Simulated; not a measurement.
# FeC2N2Se2V2Zr2Si2, r2SCAN: a self-consistent calculation at fixed positions

Program: an electronic-structure code (development build), plane waves with its own PAW datasets. The cell is a stack of two films. It was generated, and needn't be a real material.

## Input

Lengths are in Å, energies in eV and positions fractional. Keys for the starting density, mixing and convergence are left out.

```yaml
crystal:
  lattice:
    - [3.769468, 0.008398, 0.006856]
    - [0.015085, 6.781748, -0.018088]
    - [0.017142, -0.025176, 9.408315]
  atoms:
    - { symbol: Fe, position: [0.84108, 0.108752, 0.200505] }
    - { symbol: C, position: [0.320879, 0.972193, 0.478754] }
    - { symbol: C, position: [0.820695, 0.41881, 0.46684] }
    - { symbol: "N", position: [0.84533, 0.875463, 0.053071] }
    - { symbol: "N", position: [0.843383, 0.331514, 0.341224] }
    - { symbol: Se, position: [0.360159, 0.891003, 0.325482] }
    - { symbol: Se, position: [0.35758, 0.305301, 0.096971] }
    - { symbol: V, position: [0.124388, 0.481548, 0.876616] }
    - { symbol: V, position: [0.650462, 0.502906, 0.639236] }
    - { symbol: Zr, position: [0.148881, 0.138851, 0.643518] }
    - { symbol: Zr, position: [0.601297, 0.838246, 0.85666] }
    - { symbol: Si, position: [0.096755, 0.747361, 0.657107] }
    - { symbol: Si, position: [0.631904, 0.241012, 0.851232] }
kpoints:
  mp_grid: { grid: [5, 3, 2], shift: [0.5, 0.0, 0.0] }
magnetization:
  spin_polarized: false
scf:
  occupations: { method: fermi_dirac }
  lower_state_search: "off"
hamiltonian:
  pseudopotentials: { kind: paw }
  xc: r2scan
basis:
  ecutwfc: 500
```

## Result

- Free energy: -32210.3520 eV per cell, -2477.7194 eV per atom (its zero depends on the PAW datasets)
- Energy extrapolated to zero smearing: -32210.1745 eV per cell
- Valence electrons: 124
- k-points at the start of the run: 16
- Spin: not polarised

Electrons near each atom are the smooth valence density's integral over a sphere (radii in Å: Fe 1.40, C 1.06, N 1.02, Se 1.40, V 1.40, Zr 1.40, Si 1.40). The spheres may overlap, only waves up to 11 Å⁻¹ are summed, and the values aren't ionic charges.

| Atom | Electrons |
|---|---|
| Fe 1 | 15.63 |
| C 2 | 4.34 |
| C 3 | 4.26 |
| N 4 | 4.57 |
| N 5 | 4.99 |
| Se 6 | 15.73 |
| Se 7 | 15.03 |
| V 8 | 12.06 |
| V 9 | 12.55 |
| Zr 10 | 10.19 |
| Zr 11 | 10.11 |
| Si 12 | 3.53 |
| Si 13 | 3.51 |

Long-wave Fourier components of the smooth valence density, as its integral over the cell times exp(-iG·r), in electrons:

| h k l | d, Å | Re | Im |
|---|---|---|---|
| 0 0 1 | 9.408 | 5.84 | -2.78 |
| 0 1 0 | 6.782 | 7.95 | -16.0 |
| 0 1 -1 | 5.515 | 7.62 | 17.8 |
| 0 1 1 | 5.487 | -13.6 | -30.3 |
| 0 0 2 | 4.704 | -14.3 | -6.29 |
| 0 1 -2 | 3.875 | 11.9 | -1.07 |
| 0 1 2 | 3.856 | -35.5 | 1.83 |
| 1 0 0 | 3.769 | -4.37 | -2.03 |
| 1 0 1 | 3.503 | 1.11 | 0.64 |
| 1 0 -1 | 3.495 | 1.25 | -2.85 |
| 0 2 0 | 3.391 | 8.57 | 17.8 |
| 1 1 0 | 3.301 | -2.18 | -11.0 |
| 1 -1 0 | 3.288 | -0.13 | 7.10 |
| 0 2 -1 | 3.195 | -17.3 | -3.82 |

This state isn't known to be the ground state.
